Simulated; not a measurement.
# Tb2Ni2Mg3Zn2F4, r2SCAN: a self-consistent calculation at fixed positions

Program: an electronic-structure code (development build), plane waves with its own PAW datasets. The cell is a stack of two films. It was generated, and needn't be a real material.

## Input

Lengths are in Å, energies in eV and positions fractional. Keys for the starting density, mixing and convergence are left out.

```yaml
crystal:
  lattice:
    - [4.126846, 0.023163, -0.037291]
    - [0.02405, 4.29022, -0.026907]
    - [-0.118197, -0.082137, 13.077889]
  atoms:
    - { symbol: Tb, position: [0.846268, 0.470153, 0.572149] }
    - { symbol: Tb, position: [0.744867, 0.997209, 0.407345] }
    - { symbol: Ni, position: [0.314638, 0.528352, 0.436015] }
    - { symbol: Ni, position: [0.294575, 0.995123, 0.523563] }
    - { symbol: Mg, position: [0.297741, 0.506186, 0.245461] }
    - { symbol: Mg, position: [0.224785, 0.490054, 0.060992] }
    - { symbol: Mg, position: [0.762957, 0.979601, 0.158067] }
    - { symbol: Zn, position: [0.174939, 0.30006, 0.747504] }
    - { symbol: Zn, position: [0.702511, 0.719338, 0.889141] }
    - { symbol: F, position: [0.864524, 0.574173, 0.745385] }
    - { symbol: F, position: [0.350683, 0.455859, 0.923559] }
    - { symbol: F, position: [0.466713, 0.927322, 0.75973] }
    - { symbol: F, position: [0.930883, 0.08931, 0.900553] }
kpoints:
  mp_grid: { grid: [4, 4, 2], shift: [0.0, 0.0, 0.0] }
magnetization:
  spin_polarized: false
scf:
  occupations: { method: fermi_dirac, width: 0.0123 }
  lower_state_search: standard
hamiltonian:
  pseudopotentials: { kind: paw }
  xc: r2scan
basis:
  ecutwfc: 500
```

## Result

- Free energy: -47262.7771 eV per cell, -3635.5982 eV per atom (its zero depends on the PAW datasets)
- Valence electrons: 156
- Spin: not polarised

Electrons near each atom are the smooth valence density's integral over a sphere (radii in Å: Tb 1.40, Ni 1.38, Mg 1.40, Zn 1.40, F 0.96). The spheres may overlap, only waves up to 11 Å⁻¹ are summed, and the values aren't ionic charges.

| Atom | Electrons |
|---|---|
| Tb 1 | 16.96 |
| Tb 2 | 16.99 |
| Ni 3 | 17.82 |
| Ni 4 | 17.82 |
| Mg 5 | 9.00 |
| Mg 6 | 9.21 |
| Mg 7 | 8.82 |
| Zn 8 | 11.72 |
| Zn 9 | 11.53 |
| F 10 | 6.83 |
| F 11 | 6.76 |
| F 12 | 6.71 |
| F 13 | 6.71 |

Long-wave Fourier components of the smooth valence density, as its integral over the cell times exp(-iG·r), in electrons:

| h k l | d, Å | Re | Im |
|---|---|---|---|
| 0 0 1 | 13.075 | -30.3 | 12.3 |
| 0 0 2 | 6.538 | 22.3 | 17.0 |
| 0 0 3 | 4.359 | -31.9 | -10.1 |
| 0 1 0 | 4.290 | -13.1 | 2.43 |
| 1 0 0 | 4.126 | -1.78 | -9.40 |
| 0 1 -1 | 4.091 | -9.35 | 7.42 |
| 0 1 1 | 4.061 | -2.07 | -2.19 |
| 1 0 -1 | 3.955 | 7.53 | -1.73 |
| 1 0 1 | 3.915 | -1.34 | 16.0 |
| 0 1 -2 | 3.607 | 9.40 | -2.92 |
| 0 1 2 | 3.566 | -7.11 | 8.56 |
| 1 0 -2 | 3.518 | -0.09 | 4.14 |
| 1 0 2 | 3.461 | -7.13 | -19.5 |
| 0 0 4 | 3.269 | 7.55 | 14.1 |

This state isn't known to be the ground state.
